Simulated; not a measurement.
# ZnTiO3, HSE06: a self-consistent calculation at fixed positions

Program: an electronic-structure code (development build), plane waves with its own PAW datasets. The cell is a crystal's, with a point defect. It was generated, and needn't be a real material.

## Input

Lengths are in Å, energies in eV and positions fractional. Keys for the starting density, mixing and convergence are left out.

```yaml
crystal:
  lattice:
    - [3.395911, -0.057442, 0.124353]
    - [-0.057442, 3.774168, -0.090214]
    - [0.124353, -0.090214, 3.553649]
  atoms:
    - { symbol: Zn, position: [0.03005, 0.017177, 0.025417] }
    - { symbol: Ti, position: [0.493685, 0.493166, 0.500852], spin: 1.0 }
    - { symbol: O, position: [0.029755, 0.029015, 0.512015] }
    - { symbol: O, position: [0.512333, 0.984474, 0.02582] }
    - { symbol: O, position: [0.022048, 0.541818, 0.002355] }
kpoints:
  mp_grid: { grid: [5, 5, 5], shift: [0, 0, 0] }
magnetization:
  spin_polarized: true
scf:
  occupations: { method: fermi_dirac, width: 0.0102 }
hamiltonian:
  pseudopotentials: { kind: paw }
  xc: hse06
basis:
  ecutwfc: 420
```

## Result

- Free energy: -7515.0392 eV per cell, -1503.0078 eV per atom (its zero depends on the PAW datasets)
- Energy extrapolated to zero smearing: -7515.0392 eV per cell
- Valence electrons: 42
- k-points at the start of the run: 63
- Spin: collinear
- Total spin moment of the cell: about 0.8 μB

Electrons near each atom are the smooth valence density's integral over a sphere (radii in Å: Zn 1.40, Ti 1.40, O 0.95). The spheres may overlap, only waves up to 11 Å⁻¹ are summed, and the values aren't ionic charges. The spin moments are the program's own, from other spheres that don't overlap.

| Atom | Electrons | Spin moment, μB |
|---|---|---|
| Zn 1 | 14.79 | -0.07 |
| Ti 2 | 10.30 | 0.86 |
| O 3 | 5.83 | -0.08 |
| O 4 | 5.92 | -0.06 |
| O 5 | 5.77 | -0.02 |

Long-wave Fourier components of the smooth valence density, as its integral over the cell times exp(-iG·r), in electrons:

| h k l | d, Å | Re | Im |
|---|---|---|---|
| 0 1 0 | 3.769 | 6.09 | -0.50 |
| 0 0 1 | 3.544 | 5.88 | -1.90 |
| 1 0 0 | 3.388 | 5.73 | -3.19 |
| 0 1 -1 | 2.645 | 10.1 | 3.24 |
| 1 -1 0 | 2.558 | 9.86 | -0.42 |
| 1 0 1 | 2.540 | 9.48 | -0.96 |
| 0 1 1 | 2.523 | 9.85 | 0.09 |
| 1 1 0 | 2.484 | 9.30 | -1.63 |
| 1 0 -1 | 2.367 | 9.18 | -0.30 |
| 1 -1 1 | 2.163 | -8.51 | -0.56 |
| 1 1 1 | 2.054 | -8.03 | -0.21 |
| 1 1 -1 | 2.015 | -7.18 | 0.18 |
| 1 -1 -1 | 1.995 | -7.50 | -0.10 |
| 0 2 0 | 1.885 | 18.3 | -2.77 |

This state isn't known to be the ground state. A hybrid can settle in a wrong state on a partly filled d or f shell, so these values are doubtful.
